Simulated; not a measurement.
# F2Cl8Y2, PBE +U: a self-consistent calculation at fixed positions

Program: an electronic-structure code (development build), plane waves with its own PAW datasets. The cell is a known structure type with other elements put in, at an estimated volume. It was generated, and needn't be a real material.

## Input

Lengths are in Å, energies in eV and positions fractional. Keys for the starting density, mixing and convergence are left out.

```yaml
crystal:
  lattice:
    - [8.230047, 0.0, 0.0]
    - [-2.194195, 5.645287, 0.0]
    - [-1.700064, -0.140521, 6.668157]
  atoms:
    - { symbol: F, position: [0.7827, 0.1353, 0.2467] }
    - { symbol: F, position: [0.2173, 0.8647, 0.7533] }
    - { symbol: Cl, position: [0.5299, 0.0807, 0.2646] }
    - { symbol: Cl, position: [0.4701, 0.9193, 0.7354] }
    - { symbol: Cl, position: [0.0823, 0.1162, 0.3475] }
    - { symbol: Cl, position: [0.9177, 0.8838, 0.6525] }
    - { symbol: "Y", position: [0.7067, 0.3079, 0.9685] }
    - { symbol: "Y", position: [0.2933, 0.6921, 0.0315] }
    - { symbol: Cl, position: [0.7135, 0.4502, 0.4478] }
    - { symbol: Cl, position: [0.2865, 0.5498, 0.5522] }
    - { symbol: Cl, position: [0.8963, 0.7507, 0.1564] }
    - { symbol: Cl, position: [0.1037, 0.2493, 0.8436] }
kpoints:
  mp_grid: { grid: [3, 3, 3], shift: [0.5, 0.5, 0.5] }
magnetization:
  spin_polarized: false
scf:
  occupations: { method: fermi_dirac }
  lower_state_search: "off"
hamiltonian:
  pseudopotentials: { kind: paw }
  xc: pbe
  hubbard:
    projectors: all-electron-ortho-atomic
    sites: [{ species: "Y", l: d, u_eff: 5.06 }]
basis:
  ecutwfc: 420
```

## Result

- Free energy: -17948.3436 eV per cell, -1495.6953 eV per atom (its zero depends on the PAW datasets)
- Energy extrapolated to zero smearing: -17948.2185 eV per cell
- Valence electrons: 92
- k-points at the start of the run: 14
- Spin: not polarised

Electrons near each atom are the smooth valence density's integral over a sphere (radii in Å: F 0.96, Cl 1.28, Y 1.40). The spheres may overlap, only waves up to 11 Å⁻¹ are summed, and the values aren't ionic charges.

| Atom | Electrons |
|---|---|
| F 1 | 6.71 |
| F 2 | 6.71 |
| Cl 3 | 6.31 |
| Cl 4 | 6.31 |
| Cl 5 | 6.02 |
| Cl 6 | 6.02 |
| Y 7 | 8.52 |
| Y 8 | 8.52 |
| Cl 9 | 6.09 |
| Cl 10 | 6.09 |
| Cl 11 | 6.19 |
| Cl 12 | 6.19 |

Eigenvalues of the Hubbard occupation matrices (for one spin):

- Y 7 4d: 0.05 0.07 0.08 0.11 0.19
- Y 8 4d: 0.05 0.07 0.08 0.11 0.19

Long-wave Fourier components of the smooth valence density, as its integral over the cell times exp(-iG·r), in electrons:

| h k l | d, Å | Re | Im |
|---|---|---|---|
| 1 0 0 | 7.450 | 3.76 | 0.00 |
| 0 0 1 | 6.668 | 4.18 | 0.00 |
| 1 0 -1 | 5.687 | -18.2 | 0.00 |
| 0 1 0 | 5.644 | 10.9 | 0.00 |
| 1 -1 0 | 5.552 | -14.5 | 0.00 |
| 1 -1 -1 | 4.639 | -12.2 | 0.00 |
| 1 0 1 | 4.468 | 14.9 | 0.00 |
| 0 1 -1 | 4.354 | 9.72 | 0.00 |
| 0 1 1 | 4.264 | -10.3 | 0.00 |
| 1 -1 1 | 3.971 | -10.6 | 0.00 |
| 1 1 0 | 3.881 | 17.7 | 0.00 |
| 2 -1 0 | 3.793 | 34.4 | 0.00 |
| 2 0 0 | 3.725 | -14.6 | 0.00 |
| 2 -1 -1 | 3.677 | 6.89 | 0.00 |

This state isn't known to be the ground state.
